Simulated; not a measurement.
# CePd3B, a composed functional +U: a self-consistent calculation at fixed positions

Program: an electronic-structure code (development build), plane waves with its own PAW datasets. The cell is a known structure type with other elements put in, at an estimated volume. It was generated, and needn't be a real material.

## Input

Lengths are in Å, energies in eV and positions fractional. Keys for the starting density, mixing and convergence are left out.

```yaml
crystal:
  lattice:
    - [4.206657, 0.0, 0.0]
    - [0.0, 4.206657, 0.0]
    - [0.0, 0.0, 4.206657]
  atoms:
    - { symbol: Ce, position: [0.0, 0.0, 0.0] }
    - { symbol: Pd, position: [0.0, 0.5, 0.5] }
    - { symbol: Pd, position: [0.5, 0.0, 0.5] }
    - { symbol: Pd, position: [0.5, 0.5, 0.0] }
    - { symbol: B, position: [0.5, 0.5, 0.5] }
kpoints:
  mp_grid: { grid: [4, 4, 4], shift: [0.0, 0.0, 0.0] }
magnetization:
  spin_polarized: false
scf:
  occupations: { method: fermi_dirac }
hamiltonian:
  pseudopotentials: { kind: paw }
  xc: { exchange: b88, correlation: lyp }
  hubbard: { projectors: atomic, sites: [{ species: Pd, l: d, u_eff: 0.64 }] }
basis:
  ecutwfc: 420
```

## Result

- Free energy: -27714.9809 eV per cell, -5542.9962 eV per atom (its zero depends on the PAW datasets)
- Energy extrapolated to zero smearing: -27714.8551 eV per cell
- Valence electrons: 69
- k-points at the start of the run: 10
- Spin: not polarised

Electrons near each atom are the smooth valence density's integral over a sphere (radii in Å: Ce 1.40, Pd 1.40, B 1.15). The spheres may overlap, only waves up to 11 Å⁻¹ are summed, and the values aren't ionic charges.

| Atom | Electrons |
|---|---|
| Ce 1 | 9.48 |
| Pd 2 | 17.69 |
| Pd 3 | 17.69 |
| Pd 4 | 17.69 |
| B 5 | 3.31 |

Eigenvalues of the Hubbard occupation matrices (for one spin):

- Pd 2 4d: 0.95 0.96 0.96 0.97 0.97
- Pd 3 4d: 0.95 0.96 0.96 0.97 0.97
- Pd 4 4d: 0.95 0.96 0.96 0.97 0.97

Long-wave Fourier components of the smooth valence density, as its integral over the cell times exp(-iG·r), in electrons:

| h k l | d, Å | Re | Im |
|---|---|---|---|
| 0 0 1 | 4.207 | -9.20 | 0.00 |
| 0 1 0 | 4.207 | -9.20 | 0.00 |
| 1 0 0 | 4.207 | -9.20 | 0.00 |
| 0 1 1 | 2.975 | -5.74 | 0.00 |
| 0 1 -1 | 2.975 | -5.74 | 0.00 |
| 1 0 1 | 2.975 | -5.74 | 0.00 |
| 1 0 -1 | 2.975 | -5.74 | 0.00 |
| 1 1 0 | 2.975 | -5.74 | 0.00 |
| 1 -1 0 | 2.975 | -5.74 | 0.00 |
| 1 1 1 | 2.429 | 30.7 | 0.00 |
| 1 1 -1 | 2.429 | 30.7 | 0.00 |
| 1 -1 1 | 2.429 | 30.7 | 0.00 |
| 1 -1 -1 | 2.429 | 30.7 | 0.00 |
| 0 0 2 | 2.103 | 26.3 | 0.00 |

This state isn't known to be the ground state.
